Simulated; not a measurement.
# Br4Be2SrO6GeTe, a composed functional: a self-consistent calculation at fixed positions

Program: an electronic-structure code (development build), plane waves with its own PAW datasets. The cell is a stack of two films. It was generated, and needn't be a real material.

## Input

Lengths are in Å, energies in eV and positions fractional. Keys for the starting density, mixing and convergence are left out.

```yaml
crystal:
  lattice:
    - [6.802426, -0.014686, 0.006161]
    - [-2.007472, 4.760358, 0.037935]
    - [0.008012, 0.073608, 8.995443]
  atoms:
    - { symbol: Br, position: [0.759247, 0.837911, 0.462909] }
    - { symbol: Br, position: [0.211039, 0.572619, 0.356875] }
    - { symbol: Br, position: [0.95997, 0.940671, 0.058973] }
    - { symbol: Br, position: [0.575265, 0.254663, 0.237668] }
    - { symbol: Be, position: [0.485856, 0.957633, 0.413477] }
    - { symbol: Be, position: [0.481187, 0.454838, 0.405825] }
    - { symbol: Sr, position: [0.626448, 0.806842, 0.777682] }
    - { symbol: O, position: [0.959766, 0.171394, 0.755752] }
    - { symbol: O, position: [0.05847, 0.71181, 0.662523] }
    - { symbol: O, position: [0.823568, 0.529668, 0.899965] }
    - { symbol: O, position: [0.188066, 0.894068, 0.906618] }
    - { symbol: O, position: [0.280227, 0.449697, 0.807415] }
    - { symbol: O, position: [0.435632, 0.086663, 0.657715] }
    - { symbol: Ge, position: [0.062013, 0.519237, 0.845051] }
    - { symbol: Te, position: [0.188532, 0.089174, 0.71688] }
kpoints:
  mp_grid: { grid: [3, 4, 2], shift: [0.0, 0.0, 0.0] }
magnetization:
  spin_polarized: false
scf:
  occupations: { method: gaussian, width: 0.0114 }
  lower_state_search: "off"
hamiltonian:
  pseudopotentials: { kind: paw }
  xc: { exchange: pbe, correlation: vwn5 }
basis:
  ecutwfc: 420
```

## Result

- Free energy: -29891.4594 eV per cell, -1992.7640 eV per atom (its zero depends on the PAW datasets)
- Energy extrapolated to zero smearing: -29891.4588 eV per cell
- Valence electrons: 108
- k-points at the start of the run: 14
- Spin: not polarised

Electrons near each atom are the smooth valence density's integral over a sphere (radii in Å: Br 1.40, Be 1.31, Sr 1.40, O 0.95, Ge 1.40, Te 1.40). The spheres may overlap, only waves up to 11 Å⁻¹ are summed, and the values aren't ionic charges.

| Atom | Electrons |
|---|---|
| Br 1 | 6.21 |
| Br 2 | 6.16 |
| Br 3 | 6.06 |
| Br 4 | 6.21 |
| Be 5 | 2.01 |
| Be 6 | 2.05 |
| Sr 7 | 8.12 |
| O 8 | 5.97 |
| O 9 | 5.85 |
| O 10 | 5.72 |
| O 11 | 5.79 |
| O 12 | 5.99 |
| O 13 | 5.82 |
| Ge 14 | 15.15 |
| Te 15 | 15.76 |

Long-wave Fourier components of the smooth valence density, as its integral over the cell times exp(-iG·r), in electrons:

| h k l | d, Å | Re | Im |
|---|---|---|---|
| 0 0 1 | 8.995 | 5.14 | 45.2 |
| 1 0 0 | 6.262 | 19.8 | -16.2 |
| 1 0 1 | 5.159 | 30.2 | 19.5 |
| 1 0 -1 | 5.120 | -3.91 | -18.0 |
| 1 -1 0 | 4.795 | 0.38 | -6.16 |
| 0 1 0 | 4.755 | 3.55 | 4.90 |
| 0 0 2 | 4.497 | -28.8 | 16.6 |
| 1 -1 -1 | 4.250 | -4.60 | -4.29 |
| 0 1 1 | 4.233 | -8.67 | 4.35 |
| 1 -1 1 | 4.213 | -2.40 | -1.58 |
| 0 1 -1 | 4.176 | -7.28 | -2.77 |
| 1 0 2 | 3.667 | -0.08 | 20.5 |
| 1 0 -2 | 3.639 | -1.75 | 6.42 |
| 1 -1 -2 | 3.298 | 11.6 | 5.98 |

This state isn't known to be the ground state.
